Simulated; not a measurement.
# MoIr, r2SCAN: a self-consistent calculation at fixed positions

Program: an electronic-structure code (development build), plane waves with its own PAW datasets. The cell is a known structure type with other elements put in, at an estimated volume. It was generated, and needn't be a real material.

## Input

Lengths are in Å, energies in eV and positions fractional. Keys for the starting density, mixing and convergence are left out.

```yaml
crystal:
  lattice:
    - [0.0, 2.33692, 2.33692]
    - [2.33692, 0.0, 2.33692]
    - [2.33692, 2.33692, 0.0]
  atoms:
    - { symbol: Mo, position: [0.5, 0.5, 0.5] }
    - { symbol: Ir, position: [0.0, 0.0, 0.0] }
kpoints:
  mp_grid: { grid: [7, 7, 7], shift: [0.0, 0.0, 0.0] }
magnetization:
  spin_polarized: false
scf:
  occupations: { method: fermi_dirac }
  lower_state_search: "off"
hamiltonian:
  pseudopotentials: { kind: paw }
  xc: r2scan
basis:
  ecutwfc: 500
```

## Result

- Free energy: -16912.1476 eV per cell, -8456.0738 eV per atom (its zero depends on the PAW datasets)
- Energy extrapolated to zero smearing: -16912.1225 eV per cell
- Valence electrons: 31
- k-points at the start of the run: 20
- Spin: not polarised

Electrons near each atom are the smooth valence density's integral over a sphere (radii in Å: Mo 1.40, Ir 1.40). The spheres may overlap, only waves up to 11 Å⁻¹ are summed, and the values aren't ionic charges.

| Atom | Electrons |
|---|---|
| Mo 1 | 14.03 |
| Ir 2 | 17.29 |

Long-wave Fourier components of the smooth valence density, as the integral over the cell of the density times exp(-iG·r), in electrons:

| h k l | d, Å | Re | Im |
|---|---|---|---|
| 1 1 1 | 2.698 | 2.06 | 0.00 |
| 0 0 1 | 2.698 | 2.06 | 0.00 |
| 0 1 0 | 2.698 | 2.06 | 0.00 |
| 1 0 0 | 2.698 | 2.06 | 0.00 |
| 0 1 1 | 2.337 | 13.1 | 0.00 |
| 1 0 1 | 2.337 | 13.1 | 0.00 |
| 1 1 0 | 2.337 | 13.1 | 0.00 |
| 1 1 2 | 1.653 | 6.62 | 0.00 |
| 1 -1 0 | 1.653 | 6.62 | 0.00 |
| 0 1 -1 | 1.653 | 6.62 | 0.00 |
| 1 0 -1 | 1.653 | 6.62 | 0.00 |
| 1 2 1 | 1.653 | 6.62 | 0.00 |
| 2 1 1 | 1.653 | 6.62 | 0.00 |
| 1 -1 1 | 1.409 | 0.55 | 0.00 |

This state isn't known to be the ground state.
